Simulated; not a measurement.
# BCu4P3, a composed functional: a self-consistent calculation at fixed positions

Program: an electronic-structure code (development build), plane waves with its own PAW datasets. The cell is a known structure type with other elements put in, at an estimated volume. It was generated, and needn't be a real material.

## Input

Lengths are in Å, energies in eV and positions fractional. Keys for the starting density, mixing and convergence are left out.

```yaml
crystal:
  lattice:
    - [3.794463, 0.0, 0.0]
    - [0.0, 3.794463, 0.0]
    - [0.0, 0.0, 6.956625]
  atoms:
    - { symbol: B, position: [0.0, 0.0, 0.5] }
    - { symbol: Cu, position: [0.5, 0.0, 0.17411] }
    - { symbol: Cu, position: [0.0, 0.5, 0.17411] }
    - { symbol: Cu, position: [0.5, 0.0, 0.82589] }
    - { symbol: Cu, position: [0.0, 0.5, 0.82589] }
    - { symbol: P, position: [0.0, 0.0, 0.0] }
    - { symbol: P, position: [0.5, 0.5, 0.3508] }
    - { symbol: P, position: [0.5, 0.5, 0.6492] }
kpoints:
  mp_grid: { grid: [3, 3, 2], shift: [0, 0, 0] }
magnetization:
  spin_polarized: false
scf:
  occupations: { method: fermi_dirac, width: 0.0202 }
hamiltonian:
  pseudopotentials: { kind: paw }
  xc:
    exchange: pbe
    correlation: pbe
    exx: { coeff: 0.184, omega: 0.262 }
basis:
  ecutwfc: 420
```

## Result

The hybrid ran on the mesh above. Its free energy and density were then corrected to a 5×5×3 mesh, by adding the change that a PBE run showed between the two meshes.

- Free energy: -28917.0288 eV per cell, -3614.6286 eV per atom (its zero depends on the PAW datasets)
- Valence electrons: 94
- k-points at the start of the run: 6
- Spin: not polarised

Electrons near each atom are the smooth valence density's integral over a sphere (radii in Å: B 1.15, Cu 1.40, P 1.39). The spheres may overlap, only waves up to 11 Å⁻¹ are summed, and the values aren't ionic charges.

| Atom | Electrons |
|---|---|
| B 1 | 2.00 |
| Cu 2 | 19.29 |
| Cu 3 | 19.29 |
| Cu 4 | 19.29 |
| Cu 5 | 19.29 |
| P 6 | 5.42 |
| P 7 | 5.10 |
| P 8 | 5.10 |

Long-wave Fourier components of the smooth valence density, as its integral over the cell times exp(-iG·r), in electrons:

| h k l | d, Å | Re | Im |
|---|---|---|---|
| 0 0 1 | 6.957 | 29.7 | 0.00 |
| 0 1 0 | 3.795 | -0.87 | 0.00 |
| 1 0 0 | 3.795 | -0.87 | 0.00 |
| 0 0 2 | 3.478 | -33.4 | 0.00 |
| 0 1 1 | 3.331 | 3.32 | 0.00 |
| 0 1 -1 | 3.331 | 3.32 | 0.00 |
| 1 0 1 | 3.331 | 3.32 | 0.00 |
| 1 0 -1 | 3.331 | 3.32 | 0.00 |
| 1 1 0 | 2.683 | -50.3 | 0.00 |
| 1 -1 0 | 2.683 | -50.3 | 0.00 |
| 0 1 2 | 2.564 | 2.72 | 0.00 |
| 0 1 -2 | 2.564 | 2.72 | 0.00 |
| 1 0 2 | 2.564 | 2.72 | 0.00 |
| 1 0 -2 | 2.564 | 2.72 | 0.00 |

This state isn't known to be the ground state.
